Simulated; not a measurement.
# Cl2Sr2Se2Cu2, PBE with spin-orbit coupling: a self-consistent calculation at fixed positions

Program: an electronic-structure code (development build), plane waves with its own PAW datasets. The cell is a known structure type with other elements put in, then strained and with its atoms displaced. It was generated, and needn't be a real material.

## Input

Lengths are in Å, energies in eV and positions fractional. Keys for the starting density, mixing and convergence are left out.

```yaml
crystal:
  lattice:
    - [4.413906, -0.054042, 0.009254]
    - [-0.054042, 4.34443, -0.080438]
    - [0.020139, -0.175051, 9.512094]
  atoms:
    - { symbol: Cl, position: [0.271175, 0.782678, 0.509446] }
    - { symbol: Cl, position: [0.719646, 0.275462, 0.504404] }
    - { symbol: Sr, position: [0.256959, 0.254428, 0.158775] }
    - { symbol: Sr, position: [0.736757, 0.782771, 0.829583] }
    - { symbol: Se, position: [0.235784, 0.266755, 0.665273] }
    - { symbol: Se, position: [0.787796, 0.712634, 0.338708] }
    - { symbol: Cu, position: [0.246784, 0.721947, 0.979363], spin: 1, spin_axis: [0.00212, -0.0184, 0.99983] }
    - { symbol: Cu, position: [0.719282, 0.253823, 0.012708], spin: 1, spin_axis: [0.00212, -0.0184, 0.99983] }
kpoints:
  mp_grid: { grid: [4, 4, 2], shift: [0.5, 0.5, 0.0] }
magnetization:
  noncollinear: true
  spin_orbit: true
scf:
  occupations: { method: fermi_dirac }
hamiltonian:
  pseudopotentials: { kind: paw_fr }
  xc: pbe
basis:
  ecutwfc: 420
```

## Result

- Free energy: -33435.4338 eV per cell, -4179.4292 eV per atom (its zero depends on the PAW datasets)
- Energy extrapolated to zero smearing: -33435.3213 eV per cell
- Valence electrons: 104
- k-points at the start of the run: 32
- Spin: spinor wavefunctions, with every site's spin moment under 0.01 μB

Electrons near each atom are the smooth valence density's integral over a sphere (radii in Å: Cl 1.28, Sr 1.40, Se 1.40, Cu 1.40). The spheres may overlap, only waves up to 11 Å⁻¹ are summed, and the values aren't ionic charges.

| Atom | Electrons |
|---|---|
| Cl 1 | 6.18 |
| Cl 2 | 6.18 |
| Sr 3 | 8.18 |
| Sr 4 | 8.19 |
| Se 5 | 14.78 |
| Se 6 | 14.77 |
| Cu 7 | 18.45 |
| Cu 8 | 18.49 |

Long-wave Fourier components of the smooth valence density, as its integral over the cell times exp(-iG·r), in electrons:

| h k l | d, Å | Re | Im |
|---|---|---|---|
| 0 0 1 | 9.507 | 17.0 | 2.01 |
| 0 0 2 | 4.754 | 24.7 | 0.59 |
| 1 0 0 | 4.413 | -1.06 | -0.68 |
| 0 1 0 | 4.341 | -6.35 | -0.69 |
| 1 0 1 | 4.008 | 10.6 | -2.25 |
| 0 1 -1 | 4.005 | -8.13 | -3.24 |
| 1 0 -1 | 3.997 | -18.2 | 0.90 |
| 0 1 1 | 3.895 | 6.79 | 1.45 |
| 0 1 -2 | 3.266 | 33.2 | 0.36 |
| 1 0 2 | 3.240 | -27.8 | 1.97 |
| 1 0 -2 | 3.228 | 17.3 | -1.95 |
| 0 0 3 | 3.169 | 33.4 | 1.18 |
| 0 1 2 | 3.148 | -35.2 | -1.45 |
| 1 -1 0 | 3.134 | -6.00 | -4.06 |

This state isn't known to be the ground state.
